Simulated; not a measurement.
# Na2Pd4, a composed functional: a self-consistent calculation at fixed positions

Program: an electronic-structure code (development build), plane waves with its own PAW datasets. The cell is a known structure type with other elements put in, then strained and with its atoms displaced. It was generated, and needn't be a real material.

## Input

Lengths are in Å, energies in eV and positions fractional. Keys for the starting density, mixing and convergence are left out.

```yaml
crystal:
  lattice:
    - [0.00869, 3.822132, 3.700463]
    - [3.81484, 0.008629, 3.700523]
    - [3.79201, 3.799362, 0.03146]
  atoms:
    - { symbol: Na, position: [0.086588, 0.063979, 0.858437] }
    - { symbol: Na, position: [0.293442, 0.207255, 0.274314] }
    - { symbol: Pd, position: [0.680466, 0.666653, 0.516846] }
    - { symbol: Pd, position: [0.13601, 0.643805, 0.553114] }
    - { symbol: Pd, position: [0.598674, 0.602741, 0.184019] }
    - { symbol: Pd, position: [0.674487, 0.166707, 0.559778] }
kpoints:
  mp_grid: { grid: [3, 3, 3], shift: [0, 0, 0] }
magnetization:
  spin_polarized: false
scf:
  occupations: { method: fermi_dirac }
hamiltonian:
  pseudopotentials: { kind: paw }
  xc:
    exchange: pbe
    correlation: pbe
    exx: { coeff: 0.157, omega: 0.105 }
basis:
  ecutwfc: 420
```

## Result

The hybrid ran on the mesh above. Its free energy and density were then corrected to a 4×4×4 mesh, by adding the change that a PBE run showed between the two meshes.

- Free energy: -30867.4948 eV per cell, -5144.5825 eV per atom (its zero depends on the PAW datasets)
- Valence electrons: 90
- k-points at the start of the run: 14
- Spin: not polarised

Electrons near each atom are the smooth valence density's integral over a sphere (radii in Å: Na 1.40, Pd 1.40). The spheres may overlap, only waves up to 11 Å⁻¹ are summed, and the values aren't ionic charges.

| Atom | Electrons |
|---|---|
| Na 1 | 8.39 |
| Na 2 | 8.45 |
| Pd 3 | 17.60 |
| Pd 4 | 17.60 |
| Pd 5 | 17.95 |
| Pd 6 | 17.64 |

Long-wave Fourier components of the smooth valence density, as its integral over the cell times exp(-iG·r), in electrons:

| h k l | d, Å | Re | Im |
|---|---|---|---|
| 1 1 1 | 4.364 | -11.7 | -12.6 |
| 0 1 0 | 4.349 | -11.6 | 9.87 |
| 1 0 0 | 4.349 | -10.6 | 12.3 |
| 0 0 1 | 4.314 | -32.1 | -3.22 |
| 1 0 1 | 3.806 | 3.70 | 4.93 |
| 0 1 1 | 3.799 | 10.3 | 3.92 |
| 1 1 0 | 3.685 | 3.13 | -5.08 |
| 1 -1 0 | 2.694 | 11.6 | -4.81 |
| 1 1 2 | 2.684 | 11.2 | 9.61 |
| 2 1 1 | 2.659 | 10.2 | -9.06 |
| 1 2 1 | 2.656 | 12.8 | 6.55 |
| 0 1 -1 | 2.636 | 5.06 | -16.1 |
| 1 0 -1 | 2.634 | 2.27 | -22.9 |
| 2 0 1 | 2.294 | 20.9 | 16.3 |

This state isn't known to be the ground state.
